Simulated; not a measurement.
# Ni11As12, a composed functional: a self-consistent calculation at fixed positions

Program: an electronic-structure code (development build), plane waves with its own PAW datasets. The cell is a crystal's, with a point defect. It was generated, and needn't be a real material.

## Input

Lengths are in Å, energies in eV and positions fractional. Keys for the starting density, mixing and convergence are left out.

```yaml
crystal:
  lattice:
    - [5.529634, 3.193944, -0.024069]
    - [5.56009, -3.208035, -5.146271]
    - [-5.527302, 3.228566, -5.123698]
  atoms:
    - { symbol: Ni, position: [0.997879, 0.988656, 2.3e-05] }
    - { symbol: Ni, position: [0.99105, 0.263287, 0.232179] }
    - { symbol: Ni, position: [0.98748, 0.742881, 0.753511] }
    - { symbol: Ni, position: [0.313789, 0.681636, 0.342262] }
    - { symbol: Ni, position: [0.316086, 0.159969, 0.847414] }
    - { symbol: Ni, position: [0.681887, 0.067832, 0.410417] }
    - { symbol: Ni, position: [0.666315, 0.569337, 0.90819] }
    - { symbol: Ni, position: [0.678719, 0.825512, 0.172448] }
    - { symbol: Ni, position: [0.665489, 0.316004, 0.648086] }
    - { symbol: Ni, position: [0.310979, 0.413919, 0.069303] }
    - { symbol: Ni, position: [0.359039, 0.907795, 0.589122] }
    - { symbol: As, position: [0.3149, 0.980754, 0.295426] }
    - { symbol: As, position: [0.302854, 0.489674, 0.780246] }
    - { symbol: As, position: [0.67018, 0.526885, 0.195913] }
    - { symbol: As, position: [0.626443, 0.045347, 0.698599] }
    - { symbol: As, position: [0.674758, 0.111957, 0.135976] }
    - { symbol: As, position: [0.638702, 0.652177, 0.610408] }
    - { symbol: As, position: [0.354022, 0.354531, 0.357706] }
    - { symbol: As, position: [0.33563, 0.877535, 0.882466] }
    - { symbol: As, position: [0.004775, 0.807389, 0.478765] }
    - { symbol: As, position: [0.997004, 0.287016, 0.95437] }
    - { symbol: As, position: [0.994464, 0.715825, 0.039269] }
    - { symbol: As, position: [0.989209, 0.225543, 0.535455] }
kpoints:
  mp_grid: { grid: [3, 3, 3], shift: [0.5, 0.0, 0.5] }
magnetization:
  spin_polarized: false
scf:
  occupations: { method: fermi_dirac }
hamiltonian:
  pseudopotentials: { kind: paw }
  xc: { exchange: r2scan, correlation: pbesol }
basis:
  ecutwfc: 500
```

## Result

- Free energy: -122792.8671 eV per cell, -5338.8203 eV per atom (its zero depends on the PAW datasets)
- Energy extrapolated to zero smearing: -122792.6554 eV per cell
- Valence electrons: 378
- k-points at the start of the run: 14
- Spin: not polarised

Electrons near each atom are the smooth valence density's integral over a sphere (radii in Å: Ni 1.38, As 1.40). The spheres may overlap, only waves up to 11 Å⁻¹ are summed, and the values aren't ionic charges.

| Atom | Electrons |
|---|---|
| Ni 1 | 17.85 |
| Ni 2 | 17.92 |
| Ni 3 | 17.94 |
| Ni 4 | 17.74 |
| Ni 5 | 17.87 |
| Ni 6 | 18.05 |
| Ni 7 | 17.76 |
| Ni 8 | 17.78 |
| Ni 9 | 17.73 |
| Ni 10 | 17.79 |
| Ni 11 | 18.22 |
| As 12 | 14.14 |
| As 13 | 14.07 |
| As 14 | 14.07 |
| As 15 | 14.25 |
| As 16 | 14.17 |
| As 17 | 14.25 |
| As 18 | 14.10 |
| As 19 | 14.16 |
| As 20 | 14.14 |
| As 21 | 14.28 |
| As 22 | 14.24 |
| As 23 | 13.99 |

Long-wave Fourier components of the smooth valence density, as its integral over the cell times exp(-iG·r), in electrons:

| h k l | d, Å | Re | Im |
|---|---|---|---|
| 0 0 1 | 7.545 | 16.9 | -0.46 |
| 0 1 0 | 7.543 | 22.0 | 2.20 |
| 0 1 -1 | 5.560 | -11.4 | -0.39 |
| 1 0 0 | 5.538 | -12.5 | 0.13 |
| 1 1 -1 | 5.537 | -20.8 | 0.33 |
| 1 1 0 | 5.441 | 10.0 | 0.05 |
| 1 0 -1 | 5.405 | 19.7 | -1.35 |
| 0 1 1 | 5.135 | -26.7 | -5.49 |
| 1 0 1 | 3.890 | 28.6 | -8.09 |
| 1 2 -1 | 3.888 | -1.37 | 7.21 |
| 1 -1 0 | 3.876 | 7.33 | 3.33 |
| 1 1 -2 | 3.875 | 19.1 | -5.56 |
| 1 1 1 | 3.778 | -15.1 | -4.50 |
| 1 2 0 | 3.777 | -22.9 | 5.34 |

This state isn't known to be the ground state.
